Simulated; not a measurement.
# La2Sn2As2O2, a composed functional: a self-consistent calculation at fixed positions

Program: an electronic-structure code (development build), plane waves with its own PAW datasets. The cell is a known structure type with other elements put in, at an estimated volume. It was generated, and needn't be a real material.

## Input

Lengths are in Å, energies in eV and positions fractional. Keys for the starting density, mixing and convergence are left out.

```yaml
crystal:
  lattice:
    - [4.345365, 0.0, 0.0]
    - [0.0, 4.345365, 0.0]
    - [0.0, 0.0, 9.662662]
  atoms:
    - { symbol: La, position: [0.25, 0.25, 0.1365] }
    - { symbol: La, position: [0.75, 0.75, 0.8635] }
    - { symbol: Sn, position: [0.75, 0.25, 0.5] }
    - { symbol: Sn, position: [0.25, 0.75, 0.5] }
    - { symbol: As, position: [0.25, 0.25, 0.6625] }
    - { symbol: As, position: [0.75, 0.75, 0.3375] }
    - { symbol: O, position: [0.75, 0.25, 0.0] }
    - { symbol: O, position: [0.25, 0.75, 0.0] }
kpoints:
  mp_grid: { grid: [3, 3, 1], shift: [0, 0, 0] }
magnetization:
  spin_polarized: false
scf:
  occupations: { method: cold, width: 0.1224 }
hamiltonian:
  pseudopotentials: { kind: paw }
  xc:
    exchange: pbe
    correlation: pbe
    exx: { coeff: 0.317, omega: 0.271 }
basis:
  ecutwfc: 420
```

## Result

The hybrid ran on the mesh above. Its free energy and density were then corrected to a 4×4×2 mesh, by adding the change that a PBE run showed between the two meshes.

- Free energy: -35425.1838 eV per cell, -4428.1480 eV per atom (its zero depends on the PAW datasets)
- Valence electrons: 92
- k-points at the start of the run: 3
- Spin: not polarised

Electrons near each atom are the smooth valence density's integral over a sphere (radii in Å: La 1.40, Sn 1.40, As 1.40, O 0.95). The spheres may overlap, only waves up to 11 Å⁻¹ are summed, and the values aren't ionic charges.

| Atom | Electrons |
|---|---|
| La 1 | 8.02 |
| La 2 | 8.02 |
| Sn 3 | 12.43 |
| Sn 4 | 12.43 |
| As 5 | 14.17 |
| As 6 | 14.17 |
| O 7 | 5.64 |
| O 8 | 5.64 |

Long-wave Fourier components of the smooth valence density, as its integral over the cell times exp(-iG·r), in electrons:

| h k l | d, Å | Re | Im |
|---|---|---|---|
| 0 0 1 | 9.663 | -16.6 | 0.00 |
| 0 0 2 | 4.831 | 19.6 | 0.00 |
| 0 1 1 | 3.963 | 11.3 | 0.00 |
| 0 1 -1 | 3.963 | -11.3 | 0.00 |
| 1 0 1 | 3.963 | 11.3 | 0.00 |
| 1 0 -1 | 3.963 | -11.3 | 0.00 |
| 0 1 2 | 3.231 | -27.6 | 0.00 |
| 0 1 -2 | 3.231 | 27.6 | 0.00 |
| 1 0 2 | 3.231 | -27.6 | 0.00 |
| 1 0 -2 | 3.231 | 27.6 | 0.00 |
| 0 0 3 | 3.221 | 6.03 | 0.00 |
| 1 1 0 | 3.073 | -2.64 | 0.00 |
| 1 -1 0 | 3.073 | 2.64 | 0.00 |
| 1 1 1 | 2.928 | -1.56 | 0.00 |

This state isn't known to be the ground state.
